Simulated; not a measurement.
# I2O2Cl2, PBE: a self-consistent calculation at fixed positions

Program: an electronic-structure code (development build), plane waves with its own PAW datasets. The cell is strained, with displaced atoms. It was generated, and needn't be a real material.

## Input

Lengths are in Å, energies in eV and positions fractional. Keys for the starting density, mixing and convergence are left out.

```yaml
crystal:
  lattice:
    - [4.074257, 0.056884, 0.043174]
    - [0.049299, 3.484135, 0.034397]
    - [0.085816, 0.078889, 7.893934]
  atoms:
    - { symbol: I, position: [0.994808, 0.497591, 0.112581] }
    - { symbol: I, position: [0.486608, 0.999373, 0.893767] }
    - { symbol: O, position: [0.976488, 0.955634, 0.974855] }
    - { symbol: O, position: [0.491771, 0.481569, 0.03812] }
    - { symbol: Cl, position: [0.020012, 0.005873, 0.363546] }
    - { symbol: Cl, position: [0.483576, 0.524298, 0.641702] }
kpoints:
  mp_grid: { grid: [5, 5, 3], shift: [0.5, 0.0, 0.0] }
magnetization:
  spin_polarized: false
scf:
  occupations: { method: fermi_dirac }
  lower_state_search: "off"
hamiltonian:
  pseudopotentials: { kind: paw }
  xc: pbe
basis:
  ecutwfc: 420
```

## Result

- Free energy: -18308.0129 eV per cell, -3051.3355 eV per atom (its zero depends on the PAW datasets)
- Energy extrapolated to zero smearing: -18307.9642 eV per cell
- Valence electrons: 60
- k-points at the start of the run: 38
- Spin: not polarised

Electrons near each atom are the smooth valence density's integral over a sphere (radii in Å: I 1.40, O 0.95, Cl 1.28). The spheres may overlap, only waves up to 11 Å⁻¹ are summed, and the values aren't ionic charges.

| Atom | Electrons |
|---|---|
| I 1 | 15.51 |
| I 2 | 15.37 |
| O 3 | 5.86 |
| O 4 | 5.81 |
| Cl 5 | 6.20 |
| Cl 6 | 6.18 |

Long-wave Fourier components of the smooth valence density, as its integral over the cell times exp(-iG·r), in electrons:

| h k l | d, Å | Re | Im |
|---|---|---|---|
| 0 0 1 | 7.891 | 26.8 | -0.81 |
| 1 0 0 | 4.072 | 0.01 | -1.25 |
| 0 0 2 | 3.946 | 12.2 | -0.86 |
| 1 0 1 | 3.650 | 0.27 | -18.8 |
| 1 0 -1 | 3.588 | -0.93 | 19.7 |
| 0 1 0 | 3.483 | -0.07 | 1.10 |
| 0 1 1 | 3.209 | -0.91 | 9.61 |
| 0 1 -1 | 3.163 | 1.06 | -8.86 |
| 1 0 2 | 2.864 | 0.59 | -8.75 |
| 1 0 -2 | 2.804 | -1.15 | 9.40 |
| 1 1 0 | 2.684 | -4.65 | 0.48 |
| 0 1 2 | 2.637 | 0.83 | 26.6 |
| 0 0 3 | 2.631 | 3.31 | -0.55 |
| 1 -1 0 | 2.611 | -4.30 | -1.18 |

This state isn't known to be the ground state.
